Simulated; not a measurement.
# Sc2Er2, PBE: a self-consistent calculation at fixed positions

Program: an electronic-structure code (development build), plane waves with its own PAW datasets. The cell is a known structure type with other elements put in, at an estimated volume. It was generated, and needn't be a real material.

## Input

Lengths are in Å, energies in eV and positions fractional. Keys for the starting density, mixing and convergence are left out.

```yaml
crystal:
  lattice:
    - [2.86137889, 5.72275778, 2.86137889]
    - [2.86137889, 0.0, 2.86137889]
    - [-2.86137889, 0.0, 2.86137889]
  atoms:
    - { symbol: Sc, position: [0.0, 0.0, 0.0] }
    - { symbol: Sc, position: [0.5, 0.0, 0.5] }
    - { symbol: Er, position: [0.0, 0.5, 0.5], spin: 3.0 }
    - { symbol: Er, position: [0.5, 0.5, 0.0], spin: 3.0 }
kpoints:
  mp_grid: { grid: [3, 5, 5], shift: [0.5, 0.5, 0.0] }
magnetization:
  spin_polarized: true
scf:
  occupations: { method: fermi_dirac }
hamiltonian:
  pseudopotentials: { kind: paw }
  xc: pbe
basis:
  ecutwfc: 420
```

## Result

- Free energy: -28442.4666 eV per cell, -7110.6166 eV per atom (its zero depends on the PAW datasets)
- Energy extrapolated to zero smearing: -28442.2266 eV per cell
- Valence electrons: 66
- k-points at the start of the run: 24
- Spin: collinear
- Total spin moment of the cell: about 5.2 μB

Electrons near each atom are the smooth valence density's integral over a sphere (radii in Å: Sc 1.40, Er 1.40). The spheres may overlap, only waves up to 11 Å⁻¹ are summed, and the values aren't ionic charges. The spin moments are the program's own, from other spheres that don't overlap.

| Atom | Electrons | Spin moment, μB |
|---|---|---|
| Sc 1 | 9.76 | 0.05 |
| Sc 2 | 9.76 | 0.05 |
| Er 3 | 20.22 | 2.47 |
| Er 4 | 20.22 | 2.47 |

Long-wave Fourier components of the smooth valence density, as its integral over the cell times exp(-iG·r), in electrons:

| h k l | d, Å | Re | Im |
|---|---|---|---|
| 0 1 0 | 3.304 | -17.1 | 0.00 |
| 1 0 1 | 3.304 | -17.1 | 0.00 |
| 1 0 -1 | 3.304 | -17.1 | 0.00 |
| 2 1 0 | 3.304 | -17.1 | 0.00 |
| 1 1 1 | 2.861 | 40.0 | 0.00 |
| 1 1 -1 | 2.861 | 40.0 | 0.00 |
| 2 0 0 | 2.861 | 40.0 | 0.00 |
| 0 0 2 | 2.023 | 29.2 | 0.00 |
| 1 -1 1 | 2.023 | 29.2 | 0.00 |
| 1 -1 -1 | 2.023 | 29.2 | 0.00 |
| 2 2 0 | 2.023 | 29.2 | 0.00 |
| 3 1 1 | 2.023 | 29.2 | 0.00 |
| 3 1 -1 | 2.023 | 29.2 | 0.00 |
| 3 2 -1 | 1.726 | -10.3 | 0.00 |

A later search on this cell and these settings reached a state 1.9 meV per atom lower, so the state above isn't the ground state. An open f shell has many self-consistent states, and a run often ends in a higher one.
